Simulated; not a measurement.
# N4O4S6, LDA: a self-consistent calculation at fixed positions

Program: an electronic-structure code (development build), plane waves with its own PAW datasets. The cell is a known structure type with other elements put in, at an estimated volume, with no exact symmetry. It was generated, and needn't be a real material.

## Input

Lengths are in Å, energies in eV and positions fractional. Keys for the starting density, mixing and convergence are left out.

```yaml
crystal:
  lattice:
    - [-6.73213, -0.01401706, -0.01352203]
    - [-0.00934503, -4.52327451, 0.00505913]
    - [-0.9698846, 2.25047896, 8.43404489]
  atoms:
    - { symbol: "N", position: [0.879084, 0.214256, 0.310916] }
    - { symbol: "N", position: [0.609288, 0.870338, 0.685592] }
    - { symbol: "N", position: [0.104185, 0.809887, 0.68234] }
    - { symbol: "N", position: [0.363457, 0.098895, 0.315203] }
    - { symbol: O, position: [0.810504, 0.709299, 0.133873] }
    - { symbol: O, position: [0.668469, 0.560411, 0.879417] }
    - { symbol: O, position: [0.187558, 0.301064, 0.865568] }
    - { symbol: O, position: [0.329535, 0.445569, 0.147785] }
    - { symbol: S, position: [0.760407, 0.825813, 0.99379] }
    - { symbol: S, position: [0.251734, 0.121646, 0.01419] }
    - { symbol: S, position: [0.862298, 0.891138, 0.322025] }
    - { symbol: S, position: [0.623312, 0.558362, 0.69828] }
    - { symbol: S, position: [0.125384, 0.110468, 0.667414] }
    - { symbol: S, position: [0.369845, 0.470411, 0.298318] }
kpoints:
  mp_grid: { grid: [3, 4, 2], shift: [0.0, 0.0, 0.0] }
magnetization:
  spin_polarized: false
scf:
  occupations: { method: gaussian, width: 0.0388 }
hamiltonian:
  pseudopotentials: { kind: paw }
  xc: lda
basis:
  ecutwfc: 420
```

## Result

- Free energy: -8914.0843 eV per cell, -636.7203 eV per atom (its zero depends on the PAW datasets)
- Energy extrapolated to zero smearing: -8914.0843 eV per cell
- Valence electrons: 80
- k-points at the start of the run: 14
- Spin: not polarised

Electrons near each atom are the smooth valence density's integral over a sphere (radii in Å: N 1.02, O 0.95, S 1.32). The spheres may overlap, only waves up to 11 Å⁻¹ are summed, and the values aren't ionic charges.

| Atom | Electrons |
|---|---|
| N 1 | 4.92 |
| N 2 | 5.04 |
| N 3 | 5.10 |
| N 4 | 4.59 |
| O 5 | 5.93 |
| O 6 | 5.97 |
| O 7 | 5.61 |
| O 8 | 6.14 |
| S 9 | 6.99 |
| S 10 | 5.48 |
| S 11 | 6.32 |
| S 12 | 6.71 |
| S 13 | 6.40 |
| S 14 | 7.25 |

Long-wave Fourier components of the smooth valence density, as its integral over the cell times exp(-iG·r), in electrons:

| h k l | d, Å | Re | Im |
|---|---|---|---|
| 0 0 1 | 8.438 | 10.1 | -1.18 |
| 1 0 0 | 6.689 | -0.78 | -0.11 |
| 1 0 1 | 5.556 | -2.24 | 0.93 |
| 1 0 -1 | 4.976 | -0.72 | 0.83 |
| 0 1 0 | 4.372 | -0.58 | 1.99 |
| 0 1 -1 | 4.367 | -1.86 | 0.49 |
| 0 0 2 | 4.219 | -16.2 | -0.64 |
| 1 0 2 | 3.765 | 0.25 | 0.96 |
| 1 1 0 | 3.716 | -11.0 | -2.11 |
| 1 -1 1 | 3.700 | 14.8 | -0.41 |
| 1 1 -1 | 3.615 | -24.7 | 0.17 |
| 1 -1 0 | 3.605 | 27.3 | -0.04 |
| 0 1 1 | 3.529 | -12.8 | 0.88 |
| 0 1 -2 | 3.521 | -10.2 | 1.53 |

This state isn't known to be the ground state.
